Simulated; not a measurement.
# NaF11Zr2Pt, PBE: a self-consistent calculation at fixed positions

Program: an electronic-structure code (development build), plane waves with its own PAW datasets. The cell is a known structure type with other elements put in, at an estimated volume. It was generated, and needn't be a real material.

## Input

Lengths are in Å, energies in eV and positions fractional. Keys for the starting density, mixing and convergence are left out.

```yaml
crystal:
  lattice:
    - [5.821041, -2.003196, 5.011294]
    - [-0.809584, 5.775137, 0.0]
    - [-2.206805, -2.003196, 5.011294]
  atoms:
    - { symbol: Na, position: [0.0, 0.0, 0.0] }
    - { symbol: F, position: [0.3479, 0.7396, 0.2608] }
    - { symbol: F, position: [0.6521, 0.2604, 0.7392] }
    - { symbol: F, position: [0.5, 0.5, 0.5] }
    - { symbol: F, position: [0.6985, 0.2033, 0.2204] }
    - { symbol: F, position: [0.3015, 0.7967, 0.7796] }
    - { symbol: Zr, position: [0.2313, 0.4993, 0.5007] }
    - { symbol: Zr, position: [0.7687, 0.5007, 0.4993] }
    - { symbol: Pt, position: [0.5, 0.0, 0.0] }
    - { symbol: F, position: [0.9998, 0.3344, 0.3351] }
    - { symbol: F, position: [0.0002, 0.6656, 0.6649] }
    - { symbol: F, position: [0.3011, 0.2207, 0.2026] }
    - { symbol: F, position: [0.6989, 0.7793, 0.7974] }
    - { symbol: F, position: [0.1098, 0.2662, 0.7336] }
    - { symbol: F, position: [0.8902, 0.7338, 0.2664] }
kpoints:
  mp_grid: { grid: [3, 4, 4], shift: [0.5, 0.0, 0.0] }
magnetization:
  spin_polarized: false
scf:
  occupations: { method: fermi_dirac }
  lower_state_search: "off"
hamiltonian:
  pseudopotentials: { kind: paw }
  xc: pbe
basis:
  ecutwfc: 420
```

## Result

- Free energy: -31283.0547 eV per cell, -2085.5370 eV per atom (its zero depends on the PAW datasets)
- Energy extrapolated to zero smearing: -31282.9344 eV per cell
- Valence electrons: 128
- k-points at the start of the run: 26
- Spin: not polarised

Electrons near each atom are the smooth valence density's integral over a sphere (radii in Å: Na 1.40, F 0.96, Zr 1.40, Pt 1.40). The spheres may overlap, only waves up to 11 Å⁻¹ are summed, and the values aren't ionic charges.

| Atom | Electrons |
|---|---|
| Na 1 | 8.30 |
| F 2 | 6.72 |
| F 3 | 6.72 |
| F 4 | 6.75 |
| F 5 | 6.71 |
| F 6 | 6.71 |
| Zr 7 | 10.31 |
| Zr 8 | 10.31 |
| Pt 9 | 16.60 |
| F 10 | 6.75 |
| F 11 | 6.75 |
| F 12 | 6.71 |
| F 13 | 6.71 |
| F 14 | 6.73 |
| F 15 | 6.73 |

Long-wave Fourier components of the smooth valence density, as its integral over the cell times exp(-iG·r), in electrons:

| h k l | d, Å | Re | Im |
|---|---|---|---|
| 1 0 0 | 7.135 | -4.67 | 0.00 |
| 0 1 0 | 5.363 | -4.19 | 0.00 |
| 0 0 1 | 5.362 | -4.21 | 0.00 |
| 1 -1 0 | 5.012 | -13.3 | 0.00 |
| 1 0 1 | 5.011 | -13.4 | 0.00 |
| 1 -1 1 | 4.614 | -6.37 | 0.00 |
| 0 1 -1 | 4.205 | 55.1 | 0.00 |
| 1 1 0 | 3.806 | -7.82 | 0.00 |
| 1 0 -1 | 3.806 | -7.90 | 0.00 |
| 2 -1 1 | 3.611 | 1.30 | 0.00 |
| 2 0 0 | 3.567 | 3.29 | 0.00 |
| 0 1 1 | 3.480 | 35.2 | 0.00 |
| 2 -1 0 | 3.447 | 38.0 | 0.00 |
| 2 0 1 | 3.447 | 37.9 | 0.00 |

This state isn't known to be the ground state.
